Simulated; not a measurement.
# MnSn6Gd2, PBE: a self-consistent calculation at fixed positions

Program: an electronic-structure code (development build), plane waves with its own PAW datasets. The cell is a known structure type with other elements put in, then strained and with its atoms displaced. It was generated, and needn't be a real material.

## Input

Lengths are in Å, energies in eV and positions fractional. Keys for the starting density, mixing and convergence are left out.

```yaml
crystal:
  lattice:
    - [-0.108871, 4.560662, 4.752136]
    - [4.566372, -0.117003, 4.760268]
    - [4.477873, 4.480294, -0.028504]
  atoms:
    - { symbol: Mn, position: [0.501223, 0.494662, 0.517312] }
    - { symbol: Sn, position: [0.788536, 0.206072, 0.208907] }
    - { symbol: Sn, position: [0.209362, 0.774052, 0.223731] }
    - { symbol: Sn, position: [0.225497, 0.78765, 0.779547] }
    - { symbol: Sn, position: [0.770656, 0.205409, 0.80045] }
    - { symbol: Sn, position: [0.237, 0.218762, 0.765953] }
    - { symbol: Sn, position: [0.777067, 0.778146, 0.229704] }
    - { symbol: Gd, position: [0.257101, 0.258885, 0.244535] }
    - { symbol: Gd, position: [0.754654, 0.760725, 0.735972] }
kpoints:
  mp_grid: { grid: [4, 4, 4], shift: [0.5, 0.0, 0.5] }
magnetization:
  spin_polarized: false
scf:
  occupations: { method: gaussian, width: 0.1168 }
  lower_state_search: "off"
hamiltonian:
  pseudopotentials: { kind: paw }
  xc: pbe
basis:
  ecutwfc: 420
```

## Result

- Free energy: -58694.4298 eV per cell, -6521.6033 eV per atom (its zero depends on the PAW datasets)
- Energy extrapolated to zero smearing: -58694.2229 eV per cell
- Valence electrons: 135
- k-points at the start of the run: 32
- Spin: not polarised

Electrons near each atom are the smooth valence density's integral over a sphere (radii in Å: Mn 1.40, Sn 1.40, Gd 1.40). The spheres may overlap, only waves up to 11 Å⁻¹ are summed, and the values aren't ionic charges.

| Atom | Electrons |
|---|---|
| Mn 1 | 14.65 |
| Sn 2 | 12.51 |
| Sn 3 | 12.49 |
| Sn 4 | 12.50 |
| Sn 5 | 12.53 |
| Sn 6 | 12.45 |
| Sn 7 | 12.48 |
| Gd 8 | 15.94 |
| Gd 9 | 15.94 |

Long-wave Fourier components of the smooth valence density, as its integral over the cell times exp(-iG·r), in electrons:

| h k l | d, Å | Re | Im |
|---|---|---|---|
| 0 1 0 | 5.441 | 1.89 | 0.01 |
| 1 0 0 | 5.429 | -1.75 | 0.06 |
| 0 0 1 | 5.298 | -0.93 | 1.21 |
| 1 1 1 | 5.256 | 3.38 | 1.31 |
| 1 1 0 | 4.770 | 7.58 | 6.12 |
| 1 0 1 | 4.576 | 8.51 | -2.75 |
| 0 1 1 | 4.573 | 8.95 | -1.77 |
| 0 1 -1 | 3.315 | 18.6 | -3.71 |
| 1 0 -1 | 3.309 | 17.9 | 3.60 |
| 1 -1 0 | 3.307 | 19.4 | 0.21 |
| 1 2 1 | 3.294 | 19.6 | -1.10 |
| 2 1 1 | 3.289 | 18.4 | -4.03 |
| 1 1 2 | 3.167 | 19.2 | -2.01 |
| 1 2 0 | 2.869 | -9.27 | 0.27 |

This state isn't known to be the ground state.
